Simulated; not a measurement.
# Cr2Cl4, PBE +U: a self-consistent calculation at fixed positions

Program: an electronic-structure code (development build), plane waves with its own PAW datasets. The cell is a known structure type with other elements put in, at an estimated volume. It was generated, and needn't be a real material.

## Input

Lengths are in Å, energies in eV and positions fractional. Keys for the starting density, mixing and convergence are left out.

```yaml
crystal:
  lattice:
    - [5.79911679, 0.0, 0.0]
    - [0.0, 5.79911679, 0.0]
    - [0.0, 0.0, 3.81205914]
  atoms:
    - { symbol: Cr, position: [0.0, 0.0, 0.0], spin: 4.0 }
    - { symbol: Cr, position: [0.5, 0.5, 0.5], spin: 4.0 }
    - { symbol: Cl, position: [0.304, 0.304, 0.0] }
    - { symbol: Cl, position: [0.696, 0.696, 0.0] }
    - { symbol: Cl, position: [0.804, 0.196, 0.5] }
    - { symbol: Cl, position: [0.196, 0.804, 0.5] }
kpoints:
  mp_grid: { grid: [3, 3, 5], shift: [0.0, 0.0, 0.0] }
magnetization:
  spin_polarized: true
scf:
  occupations: { method: gaussian, width: 0.0116 }
  lower_state_search: "off"
hamiltonian:
  pseudopotentials: { kind: paw }
  xc: pbe
  hubbard:
    projectors: all-electron-ortho-atomic
    sites: [{ species: Cr, l: d, u_eff: 2.95 }]
basis:
  ecutwfc: 420
```

## Result

- Free energy: -11076.5641 eV per cell, -1846.0940 eV per atom (its zero depends on the PAW datasets)
- Energy extrapolated to zero smearing: -11076.5640 eV per cell
- Valence electrons: 56
- k-points at the start of the run: 9
- Spin: collinear
- Total spin moment of the cell: about 8.0 μB

Electrons near each atom are the smooth valence density's integral over a sphere (radii in Å: Cr 1.40, Cl 1.28). The spheres may overlap, only waves up to 11 Å⁻¹ are summed, and the values aren't ionic charges. The spin moments are the program's own, from other spheres that don't overlap.

| Atom | Electrons | Spin moment, μB |
|---|---|---|
| Cr 1 | 12.98 | 3.56 |
| Cr 2 | 12.98 | 3.56 |
| Cl 3 | 6.29 | -0.03 |
| Cl 4 | 6.29 | -0.03 |
| Cl 5 | 6.29 | -0.03 |
| Cl 6 | 6.29 | -0.03 |

Long-wave Fourier components of the smooth valence density, as the integral over the cell of the density times exp(-iG·r), in electrons:

| h k l | d, Å | Re | Im |
|---|---|---|---|
| 1 1 0 | 4.101 | 23.9 | 0.00 |
| 1 -1 0 | 4.101 | 23.9 | 0.00 |
| 0 1 1 | 3.186 | 14.3 | 0.00 |
| 0 1 -1 | 3.186 | 14.3 | 0.00 |
| 1 0 1 | 3.186 | 14.3 | 0.00 |
| 1 0 -1 | 3.186 | 14.3 | 0.00 |
| 0 2 0 | 2.900 | 8.00 | 0.00 |
| 2 0 0 | 2.900 | 8.00 | 0.00 |
| 1 1 1 | 2.792 | -11.3 | 0.00 |
| 1 1 -1 | 2.792 | -11.3 | 0.00 |
| 1 -1 1 | 2.792 | 11.3 | 0.00 |
| 1 -1 -1 | 2.792 | 11.3 | 0.00 |
| 1 2 0 | 2.593 | 6.49 | 0.00 |
| 1 -2 0 | 2.593 | -6.49 | 0.00 |

This state isn't known to be the ground state.
